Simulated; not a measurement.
# HoN2Br2, a composed functional: a self-consistent calculation at fixed positions

Program: an electronic-structure code (development build), plane waves with its own PAW datasets. The cell is a known structure type with other elements put in, at an estimated volume. It was generated, and needn't be a real material.

## Input

Lengths are in Å, energies in eV and positions fractional. Keys for the starting density, mixing and convergence are left out.

```yaml
crystal:
  lattice:
    - [-4.150299, 0.0, 0.0]
    - [0.0, -4.296012, 4.296012]
    - [0.0, 4.296012, 4.296012]
  atoms:
    - { symbol: Ho, position: [0.0, 0.0, 0.0] }
    - { symbol: "N", position: [0.0, 0.75, 0.25] }
    - { symbol: "N", position: [0.0, 0.25, 0.75] }
    - { symbol: Br, position: [0.5, 0.233, 0.233] }
    - { symbol: Br, position: [0.5, 0.767, 0.767] }
kpoints:
  mp_grid: { grid: [4, 3, 3], shift: [0.0, 0.0, 0.0] }
magnetization:
  spin_polarized: false
scf:
  occupations: { method: tetrahedron }
  lower_state_search: "off"
hamiltonian:
  pseudopotentials: { kind: paw }
  xc: { exchange: pbe, correlation: none }
basis:
  ecutwfc: 420
```

## Result

- Free energy: -17435.2997 eV per cell, -3487.0599 eV per atom (its zero depends on the PAW datasets)
- Valence electrons: 45
- k-points at the start of the run: 12
- Spin: not polarised

Electrons near each atom are the smooth valence density's integral over a sphere (radii in Å: Ho 1.40, N 1.02, Br 1.40). The spheres may overlap, only waves up to 11 Å⁻¹ are summed, and the values aren't ionic charges.

| Atom | Electrons |
|---|---|
| Ho 1 | 19.07 |
| N 2 | 4.25 |
| N 3 | 4.25 |
| Br 4 | 5.96 |
| Br 5 | 5.96 |

Long-wave Fourier components of the smooth valence density, as its integral over the cell times exp(-iG·r), in electrons:

| h k l | d, Å | Re | Im |
|---|---|---|---|
| 0 0 1 | 6.075 | 19.4 | 0.00 |
| 0 1 0 | 6.075 | 19.4 | 0.00 |
| 0 1 1 | 4.296 | 15.7 | 0.00 |
| 0 1 -1 | 4.296 | 17.1 | 0.00 |
| 1 0 0 | 4.150 | 15.3 | 0.00 |
| 1 0 1 | 3.427 | 13.9 | 0.00 |
| 1 0 -1 | 3.427 | 13.9 | 0.00 |
| 1 1 0 | 3.427 | 13.9 | 0.00 |
| 1 -1 0 | 3.427 | 13.9 | 0.00 |
| 0 0 2 | 3.038 | 1.48 | 0.00 |
| 0 2 0 | 3.038 | 1.48 | 0.00 |
| 1 1 1 | 2.985 | 25.4 | 0.00 |
| 1 1 -1 | 2.985 | 1.44 | 0.00 |
| 1 -1 1 | 2.985 | 1.44 | 0.00 |

This state isn't known to be the ground state.
